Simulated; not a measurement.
# F6Ti2, r2SCAN: a self-consistent calculation at fixed positions

Program: an electronic-structure code (development build), plane waves with its own PAW datasets. The cell matches entry 1540115 of the Crystallography Open Database, at 0.971 times its volume per atom.

## Input

Lengths are in Å, energies in eV and positions fractional. Keys for the starting density, mixing and convergence are left out.

```yaml
crystal:
  lattice:
    - [2.69063609, 1.55343655, 4.50341119]
    - [-2.69063609, 1.55343655, 4.50341119]
    - [0.0, -3.10688301, 4.50341119]
  atoms:
    - { symbol: F, position: [0.8103, 0.6897, 0.25] }
    - { symbol: F, position: [0.25, 0.8103, 0.6897] }
    - { symbol: F, position: [0.6897, 0.25, 0.8103] }
    - { symbol: F, position: [0.1897, 0.3103, 0.75] }
    - { symbol: F, position: [0.75, 0.1897, 0.3103] }
    - { symbol: F, position: [0.3103, 0.75, 0.1897] }
    - { symbol: Ti, position: [0.0, 0.0, 0.0] }
    - { symbol: Ti, position: [0.5, 0.5, 0.5] }
kpoints:
  mp_grid: { grid: [4, 4, 4], shift: [0.5, 0.5, 0.5] }
magnetization:
  spin_polarized: true
scf:
  occupations: { method: fermi_dirac }
hamiltonian:
  pseudopotentials: { kind: paw }
  xc: r2scan
basis:
  ecutwfc: 500
```

## Result

- Free energy: -9879.0575 eV per cell, -1234.8822 eV per atom (its zero depends on the PAW datasets)
- Energy extrapolated to zero smearing: -9879.0172 eV per cell
- Valence electrons: 66
- k-points at the start of the run: 32 (the crystal's symmetry wasn't imposed)
- Spin: collinear
- Total spin moment of the cell: about 2.0 μB

Electrons near each atom are the smooth valence density's integral over a sphere (radii in Å: F 0.96, Ti 1.40). The spheres may overlap, only waves up to 11 Å⁻¹ are summed, and the values aren't ionic charges. The spin moments are the program's own, from other spheres that don't overlap.

| Atom | Electrons | Spin moment, μB |
|---|---|---|
| F 1 | 6.79 | 0.00 |
| F 2 | 6.80 | 0.00 |
| F 3 | 6.79 | 0.00 |
| F 4 | 6.79 | 0.00 |
| F 5 | 6.80 | 0.00 |
| F 6 | 6.79 | 0.00 |
| Ti 7 | 11.69 | 0.72 |
| Ti 8 | 11.69 | 0.72 |

Long-wave Fourier components of the smooth valence density, as its integral over the cell times exp(-iG·r), in electrons:

| h k l | d, Å | Re | Im |
|---|---|---|---|
| 0 0 1 | 4.406 | -0.03 | 0.00 |
| 0 1 0 | 4.406 | 0.03 | 0.00 |
| 0 1 1 | 3.836 | 27.1 | 0.00 |
| 1 0 1 | 3.836 | 27.1 | 0.00 |
| 1 1 0 | 3.836 | 27.1 | 0.00 |
| 1 1 2 | 2.735 | 4.43 | 0.00 |
| 1 2 1 | 2.735 | 4.43 | 0.00 |
| 2 1 1 | 2.735 | 4.41 | 0.00 |
| 0 1 -1 | 2.691 | 1.48 | 0.00 |
| 1 0 -1 | 2.691 | 1.43 | 0.00 |
| 1 -1 0 | 2.691 | 1.43 | 0.00 |
| 2 1 2 | 2.338 | -0.12 | 0.00 |
| 2 2 1 | 2.338 | 0.11 | 0.00 |
| 0 1 2 | 2.310 | 13.1 | 0.00 |

This state isn't known to be the ground state.
